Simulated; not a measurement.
# Zn8Sr4Sb8, r2SCAN: a self-consistent calculation at fixed positions

Program: an electronic-structure code (development build), plane waves with its own PAW datasets. The cell is a slab in vacuum. It was generated, and needn't be a real material.

## Input

Lengths are in Å, energies in eV and positions fractional. Keys for the starting density, mixing and convergence are left out.

```yaml
crystal:
  lattice:
    - [4.582675, 0.0, 0.0]
    - [-2.442973, -8.882068, 0.0]
    - [0.0, 0.0, 23.798401]
  atoms:
    - { symbol: Zn, position: [0.61733, 0.428382, 0.107762] }
    - { symbol: Zn, position: [0.005175, 0.262768, 0.267] }
    - { symbol: Zn, position: [0.459729, 0.042463, 0.427301] }
    - { symbol: Zn, position: [0.860678, 0.858931, 0.564951] }
    - { symbol: Zn, position: [0.043616, 0.218342, 0.133194] }
    - { symbol: Zn, position: [0.330267, 0.939725, 0.273243] }
    - { symbol: Zn, position: [0.899794, 0.837538, 0.38901] }
    - { symbol: Zn, position: [0.203098, 0.524046, 0.564326] }
    - { symbol: Sr, position: [0.289827, 0.827345, 0.117738] }
    - { symbol: Sr, position: [0.733448, 0.645068, 0.256749] }
    - { symbol: Sr, position: [0.020364, 0.375588, 0.412168] }
    - { symbol: Sr, position: [0.527089, 0.232524, 0.572961] }
    - { symbol: Sb, position: [0.53701, 0.193796, 0.054866] }
    - { symbol: Sb, position: [0.923951, 0.022109, 0.208492] }
    - { symbol: Sb, position: [0.250012, 0.754148, 0.370419] }
    - { symbol: Sb, position: [0.766268, 0.55239, 0.497394] }
    - { symbol: Sb, position: [0.752233, 0.67314, 0.012171] }
    - { symbol: Sb, position: [0.157504, 0.496631, 0.181154] }
    - { symbol: Sb, position: [0.55992, 0.256585, 0.317777] }
    - { symbol: Sb, position: [0.859159, 0.047776, 0.487519] }
kpoints:
  mp_grid: { grid: [4, 2, 1], shift: [0.5, 0.5, 0.0] }
magnetization:
  spin_polarized: false
scf:
  occupations: { method: fermi_dirac, width: 0.0175 }
  lower_state_search: "off"
hamiltonian:
  pseudopotentials: { kind: paw }
  xc: r2scan
basis:
  ecutwfc: 500
```

## Result

- Free energy: -92817.6535 eV per cell, -4640.8827 eV per atom (its zero depends on the PAW datasets)
- Energy extrapolated to zero smearing: -92817.6434 eV per cell
- Valence electrons: 256
- k-points at the start of the run: 4
- Spin: not polarised

Electrons near each atom are the smooth valence density's integral over a sphere (radii in Å: Zn 1.40, Sr 1.40, Sb 1.40). The spheres may overlap, only waves up to 11 Å⁻¹ are summed, and the values aren't ionic charges.

| Atom | Electrons |
|---|---|
| Zn 1 | 11.12 |
| Zn 2 | 11.36 |
| Zn 3 | 11.22 |
| Zn 4 | 10.98 |
| Zn 5 | 11.17 |
| Zn 6 | 11.05 |
| Zn 7 | 11.64 |
| Zn 8 | 11.01 |
| Sr 9 | 7.95 |
| Sr 10 | 8.00 |
| Sr 11 | 8.03 |
| Sr 12 | 7.95 |
| Sb 13 | 13.04 |
| Sb 14 | 13.27 |
| Sb 15 | 13.52 |
| Sb 16 | 13.15 |
| Sb 17 | 12.85 |
| Sb 18 | 13.21 |
| Sb 19 | 13.25 |
| Sb 20 | 13.34 |

Long-wave Fourier components of the smooth valence density, as its integral over the cell times exp(-iG·r), in electrons:

| h k l | d, Å | Re | Im |
|---|---|---|---|
| 0 0 1 | 23.798 | -44.8 | -120 |
| 0 0 2 | 11.899 | 27.3 | -22.4 |
| 0 1 0 | 8.882 | 5.87 | -8.74 |
| 0 1 1 | 8.321 | -28.7 | -22.6 |
| 0 1 -1 | 8.321 | -1.42 | -0.48 |
| 0 0 3 | 7.933 | -21.4 | -4.02 |
| 0 1 2 | 7.118 | -26.8 | 32.8 |
| 0 1 -2 | 7.118 | 9.91 | -7.66 |
| 0 0 4 | 5.950 | 7.82 | -26.1 |
| 0 1 3 | 5.917 | 3.40 | 8.04 |
| 0 1 -3 | 5.917 | 6.98 | 15.6 |
| 0 1 4 | 4.943 | -5.43 | 10.1 |
| 0 1 -4 | 4.943 | 14.0 | -8.12 |
| 0 0 5 | 4.760 | 6.38 | 6.23 |

This state isn't known to be the ground state.
